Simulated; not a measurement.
# YTaBa2O6, a composed functional: a self-consistent calculation at fixed positions

Program: an electronic-structure code (development build), plane waves with its own PAW datasets. The cell is strained, with displaced atoms. It was generated, and needn't be a real material.

## Input

Lengths are in Å, energies in eV and positions fractional. Keys for the starting density, mixing and convergence are left out.

```yaml
crystal:
  lattice:
    - [-0.005936, 4.35988, 4.323321]
    - [4.32752, -0.000919, 4.318304]
    - [4.331671, 4.359013, -0.005069]
  atoms:
    - { symbol: "Y", position: [0.939033, 0.026914, 0.012483] }
    - { symbol: Ta, position: [0.516801, 0.513243, 0.500939] }
    - { symbol: Ba, position: [0.255078, 0.246994, 0.243912] }
    - { symbol: Ba, position: [0.736705, 0.768657, 0.734482] }
    - { symbol: O, position: [0.746301, 0.274338, 0.257924] }
    - { symbol: O, position: [0.261081, 0.698972, 0.271763] }
    - { symbol: O, position: [0.282056, 0.73331, 0.739408] }
    - { symbol: O, position: [0.751925, 0.268154, 0.751299] }
    - { symbol: O, position: [0.253204, 0.283121, 0.723748] }
    - { symbol: O, position: [0.730189, 0.746703, 0.265571] }
kpoints:
  mp_grid: { grid: [2, 2, 2], shift: [0, 0, 0] }
magnetization:
  spin_polarized: false
scf:
  occupations: { method: fermi_dirac }
hamiltonian:
  pseudopotentials: { kind: paw }
  xc:
    exchange: pbe
    correlation: pbe
    exx: { coeff: 0.189, omega: 0.25 }
basis:
  ecutwfc: 420
```

## Result

The hybrid ran on the mesh above. Its free energy and density were then corrected to a 4×4×4 mesh, by adding the change that a PBE run showed between the two meshes.

- Free energy: -29108.3107 eV per cell, -2910.8311 eV per atom (its zero depends on the PAW datasets)
- Valence electrons: 80
- k-points at the start of the run: 8
- Spin: not polarised

Electrons near each atom are the smooth valence density's integral over a sphere (radii in Å: Y 1.40, Ta 1.40, Ba 1.40, O 0.95). The spheres may overlap, only waves up to 11 Å⁻¹ are summed, and the values aren't ionic charges.

| Atom | Electrons |
|---|---|
| Y 1 | 9.25 |
| Ta 2 | 11.41 |
| Ba 3 | 7.32 |
| Ba 4 | 7.31 |
| O 5 | 5.72 |
| O 6 | 5.63 |
| O 7 | 5.70 |
| O 8 | 5.78 |
| O 9 | 5.64 |
| O 10 | 5.80 |

Long-wave Fourier components of the smooth valence density, as the integral over the cell of the density times exp(-iG·r), in electrons:

| h k l | d, Å | Re | Im |
|---|---|---|---|
| 1 0 0 | 5.014 | -5.23 | 3.83 |
| 0 0 1 | 5.013 | -4.83 | -0.57 |
| 0 1 0 | 5.006 | -5.93 | -0.71 |
| 1 1 1 | 5.005 | -1.27 | 2.78 |
| 1 0 1 | 4.360 | 15.2 | 1.43 |
| 0 1 1 | 4.333 | 15.4 | -2.95 |
| 1 1 0 | 4.323 | 15.1 | 0.05 |
| 1 -1 0 | 3.074 | 9.44 | 6.52 |
| 1 1 2 | 3.073 | 9.69 | 1.70 |
| 0 1 -1 | 3.070 | 10.4 | -2.56 |
| 2 1 1 | 3.070 | 8.65 | -0.45 |
| 1 0 -1 | 3.064 | 9.46 | 2.51 |
| 1 2 1 | 3.057 | 9.28 | 0.91 |
| 2 0 1 | 2.626 | -1.54 | 4.23 |

This state isn't known to be the ground state.
